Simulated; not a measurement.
# ThNi5, r2SCAN: a self-consistent calculation at fixed positions

Program: an electronic-structure code (development build), plane waves with its own PAW datasets. The cell matches entry 1523820 of the Crystallography Open Database, at 1.042 times its volume per atom.

## Input

Lengths are in Å, energies in eV and positions fractional. Keys for the starting density, mixing and convergence are left out.

```yaml
crystal:
  lattice:
    - [2.48981, 4.312477, 0.0]
    - [-2.48981, 4.312477, 0.0]
    - [0.0, 0.0, 4.03764]
  atoms:
    - { symbol: Th, position: [0.0, 0.0, 0.0] }
    - { symbol: Ni, position: [0.5, 0.5, 0.5] }
    - { symbol: Ni, position: [0.5, 0.0, 0.5] }
    - { symbol: Ni, position: [0.0, 0.5, 0.5] }
    - { symbol: Ni, position: [0.3333, 0.3334, 0.0] }
    - { symbol: Ni, position: [0.6666, 0.6667, 0.0] }
kpoints:
  mp_grid: { grid: [4, 4, 5], shift: [0.0, 0.0, 0.0] }
magnetization:
  spin_polarized: false
scf:
  occupations: { method: fermi_dirac, width: 0.083 }
  lower_state_search: "off"
hamiltonian:
  pseudopotentials: { kind: paw }
  xc: r2scan
basis:
  ecutwfc: 500
```

## Result

- Free energy: -42473.1001 eV per cell, -7078.8500 eV per atom (its zero depends on the PAW datasets)
- Energy extrapolated to zero smearing: -42473.0246 eV per cell
- Valence electrons: 102
- k-points at the start of the run: 21
- Spin: not polarised

Electrons near each atom are the smooth valence density's integral over a sphere (radii in Å: Th 1.40, Ni 1.38). The spheres may overlap, only waves up to 11 Å⁻¹ are summed, and the values aren't ionic charges.

| Atom | Electrons |
|---|---|
| Th 1 | 8.53 |
| Ni 2 | 17.92 |
| Ni 3 | 17.92 |
| Ni 4 | 17.92 |
| Ni 5 | 17.92 |
| Ni 6 | 17.92 |

Long-wave Fourier components of the smooth valence density, as its integral over the cell times exp(-iG·r), in electrons:

| h k l | d, Å | Re | Im |
|---|---|---|---|
| 0 1 0 | 4.312 | -24.6 | 0.00 |
| 1 0 0 | 4.312 | -24.6 | 0.00 |
| 1 1 0 | 4.312 | -24.6 | 0.00 |
| 0 0 1 | 4.038 | -9.08 | 0.00 |
| 0 1 1 | 2.947 | 3.66 | 0.00 |
| 0 1 -1 | 2.947 | 3.66 | 0.00 |
| 1 0 1 | 2.947 | 3.66 | 0.00 |
| 1 0 -1 | 2.947 | 3.66 | 0.00 |
| 1 1 1 | 2.947 | 3.67 | 0.00 |
| 1 1 -1 | 2.947 | 3.67 | 0.00 |
| 1 -1 0 | 2.490 | 14.6 | 0.02 |
| 1 2 0 | 2.490 | 14.6 | -0.01 |
| 2 1 0 | 2.490 | 14.6 | 0.01 |
| 0 2 0 | 2.156 | 23.6 | 0.01 |

This state isn't known to be the ground state.
